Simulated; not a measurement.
# S6P2Tl2, a composed functional: a self-consistent calculation at fixed positions

Program: an electronic-structure code (development build), plane waves with its own PAW datasets. The cell is strained, with displaced atoms. It was generated, and needn't be a real material.

## Input

Lengths are in Å, energies in eV and positions fractional. Keys for the starting density, mixing and convergence are left out.

```yaml
crystal:
  lattice:
    - [-0.006743, 6.881853, 0.021247]
    - [3.987574, -3.430905, 4.52197]
    - [3.957738, 3.423144, -4.501661]
  atoms:
    - { symbol: S, position: [0.492673, 0.293247, 0.270447] }
    - { symbol: S, position: [0.508602, 0.722688, 0.66866] }
    - { symbol: P, position: [0.318451, 0.347182, 0.700182] }
    - { symbol: P, position: [0.67885, 0.65873, 0.332485] }
    - { symbol: Tl, position: [0.003957, 0.713247, 0.735256] }
    - { symbol: Tl, position: [0.991336, 0.264893, 0.263214] }
    - { symbol: S, position: [0.501195, 0.216517, 0.754191] }
    - { symbol: S, position: [0.97716, 0.234184, 0.747971] }
    - { symbol: S, position: [0.547475, 0.752865, 0.23899] }
    - { symbol: S, position: [0.021598, 0.741603, 0.200335] }
kpoints:
  mp_grid: { grid: [4, 3, 3], shift: [0.5, 0.0, 0.0] }
magnetization:
  spin_polarized: false
scf:
  occupations: { method: fermi_dirac }
  lower_state_search: "off"
hamiltonian:
  pseudopotentials: { kind: paw }
  xc: { exchange: { pbe: 0.25, rpbe: 0.75 }, correlation: lyp }
basis:
  ecutwfc: 420
```

## Result

- Free energy: -29834.2763 eV per cell, -2983.4276 eV per atom (its zero depends on the PAW datasets)
- Energy extrapolated to zero smearing: -29834.2694 eV per cell
- Valence electrons: 72
- k-points at the start of the run: 18
- Spin: not polarised

Electrons near each atom are the smooth valence density's integral over a sphere (radii in Å: S 1.32, P 1.39, Tl 1.40). The spheres may overlap, only waves up to 11 Å⁻¹ are summed, and the values aren't ionic charges.

| Atom | Electrons |
|---|---|
| S 1 | 5.28 |
| S 2 | 5.51 |
| P 3 | 5.00 |
| P 4 | 6.32 |
| Tl 5 | 11.14 |
| Tl 6 | 11.13 |
| S 7 | 5.30 |
| S 8 | 5.45 |
| S 9 | 5.82 |
| S 10 | 5.59 |

Long-wave Fourier components of the smooth valence density, as the integral over the cell of the density times exp(-iG·r), in electrons:

| h k l | d, Å | Re | Im |
|---|---|---|---|
| 0 1 0 | 5.984 | -8.42 | 0.09 |
| 0 0 1 | 5.954 | -5.95 | -0.28 |
| 1 0 0 | 5.493 | 8.53 | 1.80 |
| 1 -1 1 | 5.460 | 7.58 | -5.88 |
| 1 -1 0 | 5.207 | 4.40 | 0.40 |
| 1 0 1 | 5.197 | 9.22 | -0.12 |
| 0 1 -1 | 4.522 | 7.23 | -0.96 |
| 0 1 1 | 3.973 | -3.44 | -0.13 |
| 2 -1 1 | 3.441 | 13.1 | 2.47 |
| 1 1 0 | 3.425 | -3.76 | -0.06 |
| 1 0 -1 | 3.417 | -1.99 | -0.79 |
| 1 -2 1 | 3.412 | -4.54 | 0.73 |
| 1 -1 2 | 3.398 | -0.70 | 0.98 |
| 1 1 1 | 3.221 | -11.5 | 1.29 |

This state isn't known to be the ground state.
